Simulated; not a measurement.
# Ag2Se2Zr2, a composed functional: a self-consistent calculation at fixed positions

Program: an electronic-structure code (development build), plane waves with its own PAW datasets. The cell is a known structure type with other elements put in, at an estimated volume. It was generated, and needn't be a real material.

## Input

Lengths are in Å, energies in eV and positions fractional. Keys for the starting density, mixing and convergence are left out.

```yaml
crystal:
  lattice:
    - [4.100808, 0.0, 0.0]
    - [0.0, 4.100808, 0.0]
    - [0.0, 0.0, 6.886091]
  atoms:
    - { symbol: Ag, position: [0.0, 0.0, 0.0] }
    - { symbol: Ag, position: [0.5, 0.5, 0.0] }
    - { symbol: Se, position: [0.0, 0.5, 0.2158] }
    - { symbol: Se, position: [0.5, 0.0, 0.7842] }
    - { symbol: Zr, position: [0.0, 0.5, 0.6579] }
    - { symbol: Zr, position: [0.5, 0.0, 0.3421] }
kpoints:
  mp_grid: { grid: [3, 3, 2], shift: [0, 0, 0] }
magnetization:
  spin_polarized: false
scf:
  occupations: { method: fermi_dirac }
hamiltonian:
  pseudopotentials: { kind: paw }
  xc:
    exchange: pbe
    correlation: pbe
    exx: { coeff: 0.199, omega: 0.294 }
basis:
  ecutwfc: 420
```

## Result

The hybrid ran on the mesh above. Its free energy and density were then corrected to a 5×5×3 mesh, by adding the change that a PBE run showed between the two meshes.

- Free energy: -34497.3883 eV per cell, -5749.5647 eV per atom (its zero depends on the PAW datasets)
- Valence electrons: 94
- k-points at the start of the run: 6
- Spin: not polarised

Electrons near each atom are the smooth valence density's integral over a sphere (radii in Å: Ag 1.40, Se 1.40, Zr 1.40). The spheres may overlap, only waves up to 11 Å⁻¹ are summed, and the values aren't ionic charges.

| Atom | Electrons |
|---|---|
| Ag 1 | 18.51 |
| Ag 2 | 18.51 |
| Se 3 | 15.29 |
| Se 4 | 15.29 |
| Zr 5 | 9.85 |
| Zr 6 | 9.85 |

Long-wave Fourier components of the smooth valence density, as its integral over the cell times exp(-iG·r), in electrons:

| h k l | d, Å | Re | Im |
|---|---|---|---|
| 0 0 1 | 6.886 | 29.8 | 0.00 |
| 0 1 1 | 3.523 | 0.00 | 11.7 |
| 0 1 -1 | 3.523 | 0.00 | -11.7 |
| 1 0 1 | 3.523 | 0.00 | -11.7 |
| 1 0 -1 | 3.523 | 0.00 | 11.7 |
| 0 0 2 | 3.443 | 1.03 | 0.00 |
| 1 1 0 | 2.900 | -7.77 | 0.00 |
| 1 -1 0 | 2.900 | -7.77 | 0.00 |
| 1 1 1 | 2.672 | 24.2 | 0.00 |
| 1 1 -1 | 2.672 | 24.2 | 0.00 |
| 1 -1 1 | 2.672 | 24.2 | 0.00 |
| 1 -1 -1 | 2.672 | 24.2 | 0.00 |
| 0 1 2 | 2.637 | 0.00 | 17.3 |
| 0 1 -2 | 2.637 | 0.00 | -17.3 |

This state isn't known to be the ground state.
